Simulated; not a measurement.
# Hg6Sc2, PBE: a self-consistent calculation at fixed positions

Program: an electronic-structure code (development build), plane waves with its own PAW datasets. The cell is strained, with displaced atoms. It was generated, and needn't be a real material.

## Input

Lengths are in Å, energies in eV and positions fractional. Keys for the starting density, mixing and convergence are left out.

```yaml
crystal:
  lattice:
    - [6.311105, 0.004875, -0.002844]
    - [-3.151331, 5.494955, 0.079507]
    - [-0.002127, 0.067414, 4.651854]
  atoms:
    - { symbol: Hg, position: [0.84319, 0.670943, 0.277444] }
    - { symbol: Hg, position: [0.14353, 0.841177, 0.714831] }
    - { symbol: Hg, position: [0.358793, 0.175284, 0.26084] }
    - { symbol: Hg, position: [0.185189, 0.330269, 0.770475] }
    - { symbol: Hg, position: [0.830564, 0.157059, 0.234396] }
    - { symbol: Hg, position: [0.688919, 0.846234, 0.75428] }
    - { symbol: Sc, position: [0.316517, 0.65567, 0.253686] }
    - { symbol: Sc, position: [0.700206, 0.34903, 0.763875] }
kpoints:
  mp_grid: { grid: [4, 4, 4], shift: [0.5, 0.0, 0.0] }
magnetization:
  spin_polarized: false
scf:
  occupations: { method: fermi_dirac }
  lower_state_search: "off"
hamiltonian:
  pseudopotentials: { kind: paw }
  xc: pbe
basis:
  ecutwfc: 420
```

## Result

- Free energy: -87153.3357 eV per cell, -10894.1670 eV per atom (its zero depends on the PAW datasets)
- Energy extrapolated to zero smearing: -87153.2685 eV per cell
- Valence electrons: 142
- k-points at the start of the run: 32
- Spin: not polarised

Electrons near each atom are the smooth valence density's integral over a sphere (radii in Å: Hg 1.40, Sc 1.40). The spheres may overlap, only waves up to 11 Å⁻¹ are summed, and the values aren't ionic charges.

| Atom | Electrons |
|---|---|
| Hg 1 | 18.78 |
| Hg 2 | 18.77 |
| Hg 3 | 18.72 |
| Hg 4 | 18.72 |
| Hg 5 | 18.73 |
| Hg 6 | 18.72 |
| Sc 7 | 9.46 |
| Sc 8 | 9.53 |

Long-wave Fourier components of the smooth valence density, as its integral over the cell times exp(-iG·r), in electrons:

| h k l | d, Å | Re | Im |
|---|---|---|---|
| 0 1 0 | 5.496 | 9.49 | -0.89 |
| 1 0 0 | 5.477 | 11.5 | 3.03 |
| 1 -1 0 | 5.469 | 11.3 | -3.57 |
| 0 0 1 | 4.650 | -2.78 | -0.19 |
| 0 1 1 | 3.601 | -12.5 | -5.95 |
| 1 -1 -1 | 3.570 | 10.7 | 2.58 |
| 1 0 1 | 3.569 | 8.74 | 5.72 |
| 1 0 -1 | 3.522 | -11.7 | -2.08 |
| 1 -1 1 | 3.517 | -10.9 | 13.9 |
| 0 1 -1 | 3.501 | 10.1 | -7.94 |
| 1 1 0 | 3.171 | -12.8 | 9.47 |
| 1 -2 0 | 3.166 | -12.4 | -0.36 |
| 2 -1 0 | 3.155 | -12.4 | -3.68 |
| 0 2 0 | 2.748 | -36.6 | 1.60 |

This state isn't known to be the ground state.
